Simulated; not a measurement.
# Zr2, a composed functional: a self-consistent calculation at fixed positions

Program: an electronic-structure code (development build), plane waves with its own PAW datasets. The cell is a known structure type with other elements put in, then strained and with its atoms displaced. It was generated, and needn't be a real material.

## Input

Lengths are in Å, energies in eV and positions fractional. Keys for the starting density, mixing and convergence are left out.

```yaml
crystal:
  lattice:
    - [1.490017, 2.560493, 0.000341]
    - [-1.467517, 2.547503, -0.007808]
    - [0.012878, -0.006812, 4.669488]
  atoms:
    - { symbol: Zr, position: [0.312009, 0.360123, 0.263153] }
    - { symbol: Zr, position: [0.730278, 0.587817, 0.762803] }
kpoints:
  mp_grid: { grid: [7, 7, 4], shift: [0.5, 0.0, 0.5] }
magnetization:
  spin_polarized: false
scf:
  occupations: { method: fermi_dirac }
  lower_state_search: "off"
hamiltonian:
  pseudopotentials: { kind: paw }
  xc:
    exchange: { pbe: { weight: 1.0, kappa: 1.256, mu: 0.1883 } }
    correlation: lda
basis:
  ecutwfc: 420
```

## Result

- Free energy: -8422.9625 eV per cell, -4211.4812 eV per atom (its zero depends on the PAW datasets)
- Energy extrapolated to zero smearing: -8422.9304 eV per cell
- Valence electrons: 24
- k-points at the start of the run: 98
- Spin: not polarised

Electrons near each atom are the smooth valence density's integral over a sphere (radii in Å: Zr 1.40). The spheres may overlap, only waves up to 11 Å⁻¹ are summed, and the values aren't ionic charges.

| Atom | Electrons |
|---|---|
| Zr 1 | 10.62 |
| Zr 2 | 10.62 |

Long-wave Fourier components of the smooth valence density, as its integral over the cell times exp(-iG·r), in electrons:

| h k l | d, Å | Re | Im |
|---|---|---|---|
| 0 0 1 | 4.669 | -0.02 | 0.00 |
| 1 0 0 | 2.569 | -2.50 | 0.33 |
| 1 1 0 | 2.554 | -4.32 | -0.13 |
| 0 1 0 | 2.550 | -7.25 | -1.20 |
| 0 0 2 | 2.335 | -8.32 | 1.37 |
| 1 0 1 | 2.254 | -7.48 | 1.63 |
| 1 0 -1 | 2.248 | 7.62 | -0.39 |
| 0 1 -1 | 2.244 | 4.99 | 1.25 |
| 1 1 -1 | 2.244 | -6.99 | -0.79 |
| 1 1 1 | 2.238 | 7.00 | -0.36 |
| 0 1 1 | 2.232 | -5.07 | -0.42 |
| 1 0 2 | 1.731 | 1.15 | -0.35 |
| 0 1 -2 | 1.727 | 3.26 | 1.10 |
| 1 1 -2 | 1.726 | 2.01 | 0.39 |

This state isn't known to be the ground state.
